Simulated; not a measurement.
# Sb4As2S4, r2SCAN: a self-consistent calculation at fixed positions

Program: an electronic-structure code (development build), plane waves with its own PAW datasets. The cell is a slab in vacuum. It was generated, and needn't be a real material.

## Input

Lengths are in Å, energies in eV and positions fractional. Keys for the starting density, mixing and convergence are left out.

```yaml
crystal:
  lattice:
    - [5.770034, 0.0, 0.0]
    - [0.418257, 11.607346, 0.0]
    - [0.0, 0.0, 10.861562]
  atoms:
    - { symbol: Sb, position: [0.632138, 0.79185, 0.170731] }
    - { symbol: Sb, position: [0.012505, 0.142096, 0.313203] }
    - { symbol: Sb, position: [0.222242, 0.586152, 0.041205] }
    - { symbol: Sb, position: [0.71147, 0.374837, 0.099456] }
    - { symbol: As, position: [0.724358, 0.979902, 0.023431] }
    - { symbol: As, position: [0.158264, 0.987883, 0.107158] }
    - { symbol: S, position: [0.030314, 0.738645, 0.240158] }
    - { symbol: S, position: [0.643026, 0.208422, 0.252212] }
    - { symbol: S, position: [0.5831, 0.538685, 0.31542] }
    - { symbol: S, position: [0.085622, 0.37376, 0.1722] }
kpoints:
  mp_grid: { grid: [3, 2, 1], shift: [0.5, 0.5, 0.0] }
magnetization:
  spin_polarized: false
scf:
  occupations: { method: fermi_dirac, width: 0.045 }
  lower_state_search: "off"
hamiltonian:
  pseudopotentials: { kind: paw }
  xc: r2scan
basis:
  ecutwfc: 500
```

## Result

- Free energy: -39341.8863 eV per cell, -3934.1886 eV per atom (its zero depends on the PAW datasets)
- Energy extrapolated to zero smearing: -39341.8715 eV per cell
- Valence electrons: 114
- k-points at the start of the run: 3
- Spin: not polarised

Electrons near each atom are the smooth valence density's integral over a sphere (radii in Å: Sb 1.40, As 1.40, S 1.32). The spheres may overlap, only waves up to 11 Å⁻¹ are summed, and the values aren't ionic charges.

| Atom | Electrons |
|---|---|
| Sb 1 | 12.87 |
| Sb 2 | 12.94 |
| Sb 3 | 12.69 |
| Sb 4 | 12.96 |
| As 5 | 13.69 |
| As 6 | 13.61 |
| S 7 | 5.06 |
| S 8 | 5.30 |
| S 9 | 4.88 |
| S 10 | 5.23 |

Long-wave Fourier components of the smooth valence density, as its integral over the cell times exp(-iG·r), in electrons:

| h k l | d, Å | Re | Im |
|---|---|---|---|
| 0 1 0 | 11.607 | 10.7 | 0.39 |
| 0 0 1 | 10.862 | 52.6 | -70.2 |
| 0 1 1 | 7.931 | 1.37 | 4.10 |
| 0 1 -1 | 7.931 | 7.64 | 15.9 |
| 0 2 0 | 5.804 | 13.5 | 0.23 |
| 1 0 0 | 5.766 | 9.90 | 12.9 |
| 0 0 2 | 5.431 | -0.61 | -36.6 |
| 1 1 0 | 5.240 | 17.0 | -4.53 |
| 0 2 1 | 5.119 | 21.2 | 19.6 |
| 0 2 -1 | 5.119 | 22.1 | 9.47 |
| 1 0 1 | 5.093 | 6.84 | -3.48 |
| 1 0 -1 | 5.093 | -10.2 | 13.0 |
| 1 -1 0 | 5.092 | 4.32 | 16.2 |
| 0 1 2 | 4.919 | 10.3 | 4.71 |

This state isn't known to be the ground state.
